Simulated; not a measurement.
# ZrK2B2O6, PBEsol: a self-consistent calculation at fixed positions

Program: an electronic-structure code (development build), plane waves with its own PAW datasets. The cell is a slab in vacuum. It was generated, and needn't be a real material.

## Input

Lengths are in Å, energies in eV and positions fractional. Keys for the starting density, mixing and convergence are left out.

```yaml
crystal:
  lattice:
    - [6.736208, 0.0, 0.0]
    - [2.153498, 4.949174, 0.0]
    - [0.0, 0.0, 21.32774333]
  atoms:
    - { symbol: Zr, position: [0.035165, 0.085885, 0.44487699] }
    - { symbol: K, position: [0.450115, 0.385463, 0.48139537] }
    - { symbol: K, position: [0.630145, 0.808029, 0.39854193] }
    - { symbol: B, position: [0.899191, 0.665973, 0.52646301] }
    - { symbol: B, position: [0.378895, 0.919553, 0.57097067] }
    - { symbol: O, position: [0.888724, 0.453585, 0.48518373] }
    - { symbol: O, position: [0.969887, 0.63864, 0.58215064] }
    - { symbol: O, position: [0.871173, 0.897186, 0.50080726] }
    - { symbol: O, position: [0.325234, 0.96094, 0.50120395] }
    - { symbol: O, position: [0.400143, 0.171159, 0.60145807] }
    - { symbol: O, position: [0.380824, 0.69336, 0.60057214] }
kpoints:
  mp_grid: { grid: [3, 4, 1], shift: [0.5, 0.5, 0.0] }
magnetization:
  spin_polarized: false
scf:
  occupations: { method: fermi_dirac, width: 0.0343 }
  lower_state_search: "off"
hamiltonian:
  pseudopotentials: { kind: paw }
  xc: pbesol
efield:
  axis: 3
  dipole_correction: true
  amplitude: -0.051
basis:
  ecutwfc: 420
```

## Result

- Free energy: -10828.8525 eV per cell, -984.4411 eV per atom (its zero depends on the PAW datasets)
- Energy extrapolated to zero smearing: -10828.8283 eV per cell
- Valence electrons: 72
- k-points at the start of the run: 6
- Spin: not polarised

Electrons near each atom are the smooth valence density's integral over a sphere (radii in Å: Zr 1.40, K 1.40, B 1.15, O 0.95). The spheres may overlap, only waves up to 11 Å⁻¹ are summed, and the values aren't ionic charges.

| Atom | Electrons |
|---|---|
| Zr 1 | 9.99 |
| K 2 | 7.83 |
| K 3 | 7.84 |
| B 4 | 5.82 |
| B 5 | 4.20 |
| O 6 | 5.75 |
| O 7 | 5.72 |
| O 8 | 5.85 |
| O 9 | 5.67 |
| O 10 | 5.39 |
| O 11 | 5.58 |

Long-wave Fourier components of the smooth valence density, as its integral over the cell times exp(-iG·r), in electrons:

| h k l | d, Å | Re | Im |
|---|---|---|---|
| 0 0 1 | 21.328 | -65.1 | 1.30 |
| 0 0 2 | 10.664 | 47.4 | -1.64 |
| 0 0 3 | 7.109 | -25.7 | 0.18 |
| 1 0 0 | 6.177 | 0.07 | -2.61 |
| 1 0 1 | 5.933 | 5.15 | -0.52 |
| 1 0 -1 | 5.933 | -8.23 | 4.71 |
| 1 0 2 | 5.345 | -5.27 | 3.58 |
| 1 0 -2 | 5.345 | 15.5 | -5.09 |
| 0 0 4 | 5.332 | 7.78 | 3.32 |
| 0 1 0 | 4.949 | 7.02 | 7.62 |
| 1 1 0 | 4.943 | -6.79 | -4.83 |
| 0 1 1 | 4.821 | -7.59 | -9.58 |
| 0 1 -1 | 4.821 | -4.90 | -2.32 |
| 1 1 1 | 4.815 | 0.99 | 3.01 |

This state isn't known to be the ground state.
